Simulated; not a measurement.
# SbY, PBE: a self-consistent calculation at fixed positions

Program: an electronic-structure code (development build), plane waves with its own PAW datasets. The cell is a known structure type with other elements put in, at an estimated volume. It was generated, and needn't be a real material.

## Input

Lengths are in Å, energies in eV and positions fractional. Keys for the starting density, mixing and convergence are left out.

```yaml
crystal:
  lattice:
    - [0.0, 3.049998, 3.049998]
    - [3.049998, 0.0, 3.049998]
    - [3.049998, 3.049998, 0.0]
  atoms:
    - { symbol: Sb, position: [0.0, 0.0, 0.0] }
    - { symbol: "Y", position: [0.5, 0.5, 0.5] }
kpoints:
  mp_grid: { grid: [5, 5, 5], shift: [0.0, 0.0, 0.0] }
magnetization:
  spin_polarized: false
scf:
  occupations: { method: cold, width: 0.0227 }
  lower_state_search: "off"
hamiltonian:
  pseudopotentials: { kind: paw }
  xc: pbe
basis:
  ecutwfc: 420
```

## Result

- Free energy: -10335.4715 eV per cell, -5167.7358 eV per atom (its zero depends on the PAW datasets)
- Energy extrapolated to zero smearing: -10335.4715 eV per cell
- Valence electrons: 26
- k-points at the start of the run: 10
- Spin: not polarised

Electrons near each atom are the smooth valence density's integral over a sphere (radii in Å: Sb 1.40, Y 1.40). The spheres may overlap, only waves up to 11 Å⁻¹ are summed, and the values aren't ionic charges.

| Atom | Electrons |
|---|---|
| Sb 1 | 13.34 |
| Y 2 | 8.87 |

Long-wave Fourier components of the smooth valence density, as its integral over the cell times exp(-iG·r), in electrons:

| h k l | d, Å | Re | Im |
|---|---|---|---|
| 0 1 0 | 3.522 | 3.95 | 0.00 |
| 1 0 0 | 3.522 | 3.95 | 0.00 |
| 1 1 1 | 3.522 | 3.95 | 0.00 |
| 0 0 1 | 3.522 | 3.95 | 0.00 |
| 0 1 1 | 3.050 | 14.3 | 0.00 |
| 1 0 1 | 3.050 | 14.3 | 0.00 |
| 1 1 0 | 3.050 | 14.3 | 0.00 |
| 1 2 1 | 2.157 | 9.64 | 0.00 |
| 2 1 1 | 2.157 | 9.64 | 0.00 |
| 0 1 -1 | 2.157 | 9.64 | 0.00 |
| 1 0 -1 | 2.157 | 9.64 | 0.00 |
| 1 1 2 | 2.157 | 9.64 | 0.00 |
| 1 -1 0 | 2.157 | 9.64 | 0.00 |
| 0 1 2 | 1.839 | 2.80 | 0.00 |

This state isn't known to be the ground state.
